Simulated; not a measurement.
# SeRb2Cl6, a composed functional: a self-consistent calculation at fixed positions

Program: an electronic-structure code (development build), plane waves with its own PAW datasets. The cell is a slab in vacuum. It was generated, and needn't be a real material.

## Input

Lengths are in Å, energies in eV and positions fractional. Keys for the starting density, mixing and convergence are left out.

```yaml
crystal:
  lattice:
    - [7.111867, 0.0, 0.0]
    - [3.187116, -6.089864, 0.0]
    - [0.0, 0.0, 20.03820643]
  atoms:
    - { symbol: Se, position: [0.116303, 0.205122, 0.49611565] }
    - { symbol: Rb, position: [0.42717, 0.539152, 0.56442538] }
    - { symbol: Rb, position: [0.809897, 0.83786, 0.42418966] }
    - { symbol: Cl, position: [0.310708, 0.32639, 0.42919572] }
    - { symbol: Cl, position: [0.422751, 0.059737, 0.56235723] }
    - { symbol: Cl, position: [0.94657, 0.030495, 0.57581034] }
    - { symbol: Cl, position: [0.811716, 0.35145, 0.42496734] }
    - { symbol: Cl, position: [0.929907, 0.527991, 0.56166676] }
    - { symbol: Cl, position: [0.294748, 0.870333, 0.42573533] }
kpoints:
  mp_grid: { grid: [3, 3, 1], shift: [0.5, 0.0, 0.0] }
magnetization:
  spin_polarized: false
scf:
  occupations: { method: fermi_dirac, width: 0.1407 }
  lower_state_search: "off"
hamiltonian:
  pseudopotentials: { kind: paw }
  xc: { exchange: slater, correlation: vwn5 }
efield:
  axis: 3
  dipole_correction: true
basis:
  ecutwfc: 420
```

## Result

- Free energy: -18000.6342 eV per cell, -2000.0705 eV per atom (its zero depends on the PAW datasets)
- Energy extrapolated to zero smearing: -18000.6340 eV per cell
- Valence electrons: 76
- k-points at the start of the run: 5
- Spin: not polarised

Electrons near each atom are the smooth valence density's integral over a sphere (radii in Å: Se 1.40, Rb 1.40, Cl 1.28). The spheres may overlap, only waves up to 11 Å⁻¹ are summed, and the values aren't ionic charges.

| Atom | Electrons |
|---|---|
| Se 1 | 14.85 |
| Rb 2 | 7.42 |
| Rb 3 | 7.42 |
| Cl 4 | 6.15 |
| Cl 5 | 6.17 |
| Cl 6 | 6.10 |
| Cl 7 | 6.16 |
| Cl 8 | 6.14 |
| Cl 9 | 6.13 |

Long-wave Fourier components of the smooth valence density, as the integral over the cell of the density times exp(-iG·r), in electrons:

| h k l | d, Å | Re | Im |
|---|---|---|---|
| 0 0 1 | 20.038 | -69.1 | -1.74 |
| 0 0 2 | 10.019 | 50.9 | 2.59 |
| 0 0 3 | 6.679 | -27.1 | -2.14 |
| 1 0 0 | 6.301 | 11.1 | -10.1 |
| 0 1 0 | 6.090 | 4.20 | -13.8 |
| 1 0 1 | 6.011 | -9.95 | 9.48 |
| 1 0 -1 | 6.011 | -11.3 | 10.6 |
| 1 1 0 | 5.978 | -6.84 | -12.7 |
| 0 1 1 | 5.827 | -3.65 | 12.8 |
| 0 1 -1 | 5.827 | -4.06 | 14.5 |
| 1 1 1 | 5.729 | 6.32 | 14.4 |
| 1 1 -1 | 5.729 | 7.51 | 10.6 |
| 1 0 2 | 5.334 | 8.43 | -8.80 |
| 1 0 -2 | 5.334 | 10.7 | -11.1 |

This state isn't known to be the ground state.
